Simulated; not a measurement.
# Sb2Ga8Li6, r2SCAN: a self-consistent calculation at fixed positions

Program: an electronic-structure code (development build), plane waves with its own PAW datasets. The cell is a known structure type with other elements put in, at an estimated volume. It was generated, and needn't be a real material.

## Input

Lengths are in Å, energies in eV and positions fractional. Keys for the starting density, mixing and convergence are left out.

```yaml
crystal:
  lattice:
    - [5.838043, 0.0, 0.0]
    - [0.0, 6.897505, 0.0]
    - [-1.881038, 0.0, 5.506919]
  atoms:
    - { symbol: Sb, position: [0.0, 0.14338, 0.25] }
    - { symbol: Sb, position: [0.0, 0.85662, 0.75] }
    - { symbol: Ga, position: [0.2214, 0.1021, 0.9964] }
    - { symbol: Ga, position: [0.7786, 0.1021, 0.5036] }
    - { symbol: Ga, position: [0.7786, 0.8979, 0.0036] }
    - { symbol: Ga, position: [0.2214, 0.8979, 0.4964] }
    - { symbol: Ga, position: [0.7545, 0.3591, 0.0231] }
    - { symbol: Ga, position: [0.2455, 0.3591, 0.4769] }
    - { symbol: Ga, position: [0.2455, 0.6409, 0.9769] }
    - { symbol: Ga, position: [0.7545, 0.6409, 0.5231] }
    - { symbol: Li, position: [0.0, 0.6161, 0.25] }
    - { symbol: Li, position: [0.0, 0.3839, 0.75] }
    - { symbol: Li, position: [0.5, 0.1485, 0.75] }
    - { symbol: Li, position: [0.5, 0.8515, 0.25] }
    - { symbol: Li, position: [0.5, 0.4227, 0.25] }
    - { symbol: Li, position: [0.5, 0.5773, 0.75] }
kpoints:
  mp_grid: { grid: [3, 3, 3], shift: [0.0, 0.0, 0.5] }
magnetization:
  spin_polarized: false
scf:
  occupations: { method: fermi_dirac, width: 0.0242 }
  lower_state_search: "off"
hamiltonian:
  pseudopotentials: { kind: paw }
  xc: r2scan
basis:
  ecutwfc: 500
```

## Result

- Free energy: -44532.6827 eV per cell, -2783.2927 eV per atom (its zero depends on the PAW datasets)
- Energy extrapolated to zero smearing: -44532.6782 eV per cell
- Valence electrons: 152
- k-points at the start of the run: 10
- Spin: not polarised

Electrons near each atom are the smooth valence density's integral over a sphere (radii in Å: Sb 1.40, Ga 1.40, Li 1.40). The spheres may overlap, only waves up to 11 Å⁻¹ are summed, and the values aren't ionic charges.

| Atom | Electrons |
|---|---|
| Sb 1 | 14.34 |
| Sb 2 | 14.34 |
| Ga 3 | 12.60 |
| Ga 4 | 12.60 |
| Ga 5 | 12.60 |
| Ga 6 | 12.60 |
| Ga 7 | 12.50 |
| Ga 8 | 12.50 |
| Ga 9 | 12.50 |
| Ga 10 | 12.50 |
| Li 11 | 3.27 |
| Li 12 | 3.27 |
| Li 13 | 3.31 |
| Li 14 | 3.31 |
| Li 15 | 3.22 |
| Li 16 | 3.22 |

Long-wave Fourier components of the smooth valence density, as its integral over the cell times exp(-iG·r), in electrons:

| h k l | d, Å | Re | Im |
|---|---|---|---|
| 0 1 0 | 6.897 | 18.9 | 0.00 |
| 1 0 0 | 5.525 | 29.4 | 0.00 |
| 1 1 0 | 4.312 | 17.3 | 0.00 |
| 1 -1 0 | 4.312 | 17.3 | 0.00 |
| 0 1 1 | 4.304 | -17.2 | 0.00 |
| 0 1 -1 | 4.304 | 17.2 | 0.00 |
| 1 1 -1 | 3.907 | 22.7 | 0.00 |
| 1 -1 -1 | 3.907 | -22.7 | 0.00 |
| 0 2 0 | 3.449 | 0.44 | 0.00 |
| 1 1 1 | 3.043 | -6.46 | 0.00 |
| 1 -1 1 | 3.043 | 6.46 | 0.00 |
| 1 2 0 | 2.925 | -2.97 | 0.00 |
| 1 -2 0 | 2.925 | -2.97 | 0.00 |
| 0 2 1 | 2.923 | -8.29 | 0.00 |

This state isn't known to be the ground state.
